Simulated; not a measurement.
# F8PtK2C2H4I2, PBE: a self-consistent calculation at fixed positions

Program: an electronic-structure code (development build), plane waves with its own PAW datasets. The cell is a stack of two films. It was generated, and needn't be a real material.

## Input

Lengths are in Å, energies in eV and positions fractional. Keys for the starting density, mixing and convergence are left out.

```yaml
crystal:
  lattice:
    - [4.375932, -0.004161, -0.021443]
    - [0.005102, -5.815783, 0.242038]
    - [-0.059485, -0.547599, 12.474689]
  atoms:
    - { symbol: F, position: [0.796264, 0.811485, 0.327875] }
    - { symbol: F, position: [0.784431, 0.016903, 0.146199] }
    - { symbol: F, position: [0.788577, 0.57513, 0.146601] }
    - { symbol: F, position: [0.276551, 0.79732, 0.085952] }
    - { symbol: F, position: [0.286482, 0.016832, 0.272157] }
    - { symbol: F, position: [0.28718, 0.560248, 0.268749] }
    - { symbol: Pt, position: [0.543214, 0.798751, 0.207237] }
    - { symbol: K, position: [0.27928, 0.271622, 0.070164] }
    - { symbol: K, position: [0.796666, 0.291917, 0.344394] }
    - { symbol: C, position: [0.066809, 0.268301, 0.785731] }
    - { symbol: C, position: [0.577745, 0.748883, 0.589472] }
    - { symbol: H, position: [0.318491, 0.238443, 0.772398] }
    - { symbol: H, position: [0.833013, 0.785757, 0.615548] }
    - { symbol: H, position: [0.027115, 0.48402, 0.827683] }
    - { symbol: H, position: [0.526939, 0.532491, 0.549906] }
    - { symbol: I, position: [0.951264, 0.019255, 0.891123] }
    - { symbol: I, position: [0.455862, 0.984131, 0.496113] }
    - { symbol: F, position: [0.882409, 0.258862, 0.696253] }
    - { symbol: F, position: [0.397448, 0.759007, 0.686701] }
kpoints:
  mp_grid: { grid: [4, 3, 2], shift: [0.0, 0.0, 0.5] }
magnetization:
  spin_polarized: false
scf:
  occupations: { method: fermi_dirac }
  lower_state_search: "off"
hamiltonian:
  pseudopotentials: { kind: paw }
  xc: pbe
basis:
  ecutwfc: 420
```

## Result

- Free energy: -37651.0034 eV per cell, -1981.6318 eV per atom (its zero depends on the PAW datasets)
- Energy extrapolated to zero smearing: -37651.0034 eV per cell
- Valence electrons: 138
- k-points at the start of the run: 12
- Spin: not polarised

Electrons near each atom are the smooth valence density's integral over a sphere (radii in Å: F 0.96, Pt 1.40, K 1.40, C 1.06, H 0.66, I 1.40). The spheres may overlap, only waves up to 11 Å⁻¹ are summed, and the values aren't ionic charges.

| Atom | Electrons |
|---|---|
| F 1 | 6.77 |
| F 2 | 6.85 |
| F 3 | 6.74 |
| F 4 | 6.74 |
| F 5 | 6.74 |
| F 6 | 6.75 |
| Pt 7 | 18.32 |
| K 8 | 7.84 |
| K 9 | 7.86 |
| C 10 | 4.51 |
| C 11 | 4.41 |
| H 12 | 0.83 |
| H 13 | 0.77 |
| H 14 | 0.60 |
| H 15 | 0.60 |
| I 16 | 15.34 |
| I 17 | 15.57 |
| F 18 | 6.81 |
| F 19 | 6.75 |

Long-wave Fourier components of the smooth valence density, as its integral over the cell times exp(-iG·r), in electrons:

| h k l | d, Å | Re | Im |
|---|---|---|---|
| 0 0 1 | 12.441 | 4.80 | -30.6 |
| 0 0 2 | 6.220 | -22.8 | -12.4 |
| 0 1 0 | 5.800 | 34.2 | 16.6 |
| 0 1 1 | 5.437 | 19.1 | -1.72 |
| 0 1 -1 | 5.093 | -20.7 | -3.34 |
| 0 1 2 | 4.435 | 28.3 | 0.73 |
| 1 0 0 | 4.376 | -12.1 | 4.20 |
| 0 0 3 | 4.147 | -12.8 | 8.86 |
| 1 0 -1 | 4.141 | 16.8 | -23.1 |
| 1 0 1 | 4.115 | 23.4 | 16.8 |
| 0 1 -2 | 4.072 | -5.16 | -18.5 |
| 1 0 -2 | 3.595 | 0.94 | -29.0 |
| 1 0 2 | 3.563 | -7.92 | 14.9 |
| 0 1 3 | 3.518 | -33.0 | 2.35 |

This state isn't known to be the ground state.
